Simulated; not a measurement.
# Cu8Ba2, RPBE: a self-consistent calculation at fixed positions

Program: an electronic-structure code (development build), plane waves with its own PAW datasets. The cell is a known structure type with other elements put in, at an estimated volume. It was generated, and needn't be a real material.

## Input

Lengths are in Å, energies in eV and positions fractional. Keys for the starting density, mixing and convergence are left out.

```yaml
crystal:
  lattice:
    - [0.0, 4.450616, 0.0]
    - [5.160087, -2.225308, 0.0]
    - [-1.374351, 2.225308, -7.761905]
  atoms:
    - { symbol: Cu, position: [0.40451, 0.25814, 0.44912] }
    - { symbol: Cu, position: [0.59549, 0.74186, 0.55088] }
    - { symbol: Cu, position: [0.15147, 0.26137, 0.95843] }
    - { symbol: Cu, position: [0.84853, 0.73863, 0.04157] }
    - { symbol: Cu, position: [0.12513, 0.92911, 0.67885] }
    - { symbol: Cu, position: [0.87487, 0.07089, 0.32115] }
    - { symbol: Cu, position: [0.55169, 0.21847, 0.11509] }
    - { symbol: Cu, position: [0.44831, 0.78153, 0.88491] }
    - { symbol: Ba, position: [0.18161, 0.65051, 0.28729] }
    - { symbol: Ba, position: [0.81839, 0.34949, 0.71271] }
kpoints:
  mp_grid: { grid: [5, 4, 3], shift: [0.5, 0.5, 0.0] }
magnetization:
  spin_polarized: false
scf:
  occupations: { method: gaussian, width: 0.0732 }
  lower_state_search: "off"
hamiltonian:
  pseudopotentials: { kind: paw }
  xc: rpbe
basis:
  ecutwfc: 420
```

## Result

- Free energy: -64959.1685 eV per cell, -6495.9168 eV per atom (its zero depends on the PAW datasets)
- Energy extrapolated to zero smearing: -64959.1665 eV per cell
- Valence electrons: 172
- k-points at the start of the run: 30
- Spin: not polarised

Electrons near each atom are the smooth valence density's integral over a sphere (radii in Å: Cu 1.40, Ba 1.40). The spheres may overlap, only waves up to 11 Å⁻¹ are summed, and the values aren't ionic charges.

| Atom | Electrons |
|---|---|
| Cu 1 | 18.53 |
| Cu 2 | 18.53 |
| Cu 3 | 18.41 |
| Cu 4 | 18.41 |
| Cu 5 | 18.49 |
| Cu 6 | 18.49 |
| Cu 7 | 18.38 |
| Cu 8 | 18.38 |
| Ba 9 | 7.54 |
| Ba 10 | 7.54 |

Long-wave Fourier components of the smooth valence density, as its integral over the cell times exp(-iG·r), in electrons:

| h k l | d, Å | Re | Im |
|---|---|---|---|
| 0 0 1 | 7.762 | 8.28 | 0.00 |
| 0 1 0 | 5.081 | 25.8 | 0.00 |
| 0 1 -1 | 4.638 | 19.9 | 0.00 |
| 1 0 0 | 4.013 | -11.4 | 0.00 |
| 1 -1 1 | 4.013 | -11.4 | 0.00 |
| 0 1 1 | 3.947 | -34.3 | 0.00 |
| 0 0 2 | 3.881 | 28.5 | 0.00 |
| 1 0 1 | 3.877 | 28.9 | 0.00 |
| 1 -1 0 | 3.877 | 28.9 | 0.00 |
| 0 1 -2 | 3.382 | -26.3 | 0.00 |
| 1 0 -1 | 3.317 | -10.5 | 0.00 |
| 1 -1 2 | 3.317 | -10.5 | 0.00 |
| 1 0 2 | 3.099 | -5.96 | 0.00 |
| 1 -1 -1 | 3.099 | -5.96 | 0.00 |

This state isn't known to be the ground state.
